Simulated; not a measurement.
# Mg2O4, r2SCAN: a self-consistent calculation at fixed positions

Program: an electronic-structure code (development build), plane waves with its own PAW datasets. The cell is a known structure type with other elements put in, at an estimated volume. It was generated, and needn't be a real material.

## Input

Lengths are in Å, energies in eV and positions fractional. Keys for the starting density, mixing and convergence are left out.

```yaml
crystal:
  lattice:
    - [4.684877, 0.0, 0.0]
    - [0.0, 4.684877, 0.0]
    - [0.0, 0.0, 3.019496]
  atoms:
    - { symbol: Mg, position: [0.0, 0.0, 0.0] }
    - { symbol: Mg, position: [0.5, 0.5, 0.5] }
    - { symbol: O, position: [0.30233, 0.30233, 0.0] }
    - { symbol: O, position: [0.19767, 0.80233, 0.5] }
    - { symbol: O, position: [0.69767, 0.69767, 0.0] }
    - { symbol: O, position: [0.80233, 0.19767, 0.5] }
kpoints:
  mp_grid: { grid: [4, 4, 6], shift: [0.5, 0.5, 0.5] }
magnetization:
  spin_polarized: false
scf:
  occupations: { method: fermi_dirac }
  lower_state_search: "off"
hamiltonian:
  pseudopotentials: { kind: paw }
  xc: r2scan
basis:
  ecutwfc: 500
```

## Result

- Free energy: -6121.9842 eV per cell, -1020.3307 eV per atom (its zero depends on the PAW datasets)
- Energy extrapolated to zero smearing: -6121.8392 eV per cell
- Valence electrons: 44
- k-points at the start of the run: 9
- Spin: not polarised

Electrons near each atom are the smooth valence density's integral over a sphere (radii in Å: Mg 1.40, O 0.95). The spheres may overlap, only waves up to 11 Å⁻¹ are summed, and the values aren't ionic charges.

| Atom | Electrons |
|---|---|
| Mg 1 | 10.11 |
| Mg 2 | 10.11 |
| O 3 | 5.48 |
| O 4 | 5.48 |
| O 5 | 5.48 |
| O 6 | 5.48 |

Long-wave Fourier components of the smooth valence density, as the integral over the cell of the density times exp(-iG·r), in electrons:

| h k l | d, Å | Re | Im |
|---|---|---|---|
| 1 1 0 | 3.313 | 16.8 | 0.00 |
| 1 -1 0 | 3.313 | 16.8 | 0.00 |
| 0 1 1 | 2.538 | 8.19 | 0.00 |
| 0 1 -1 | 2.538 | 8.19 | 0.00 |
| 1 0 1 | 2.538 | 8.19 | 0.00 |
| 1 0 -1 | 2.538 | 8.19 | 0.00 |
| 0 2 0 | 2.342 | 1.28 | 0.00 |
| 2 0 0 | 2.342 | 1.28 | 0.00 |
| 1 1 1 | 2.232 | -12.2 | 0.00 |
| 1 1 -1 | 2.232 | -12.2 | 0.00 |
| 1 -1 1 | 2.232 | 12.2 | 0.00 |
| 1 -1 -1 | 2.232 | 12.2 | 0.00 |
| 1 2 0 | 2.095 | 7.28 | 0.00 |
| 1 -2 0 | 2.095 | -7.28 | 0.00 |

This state isn't known to be the ground state.
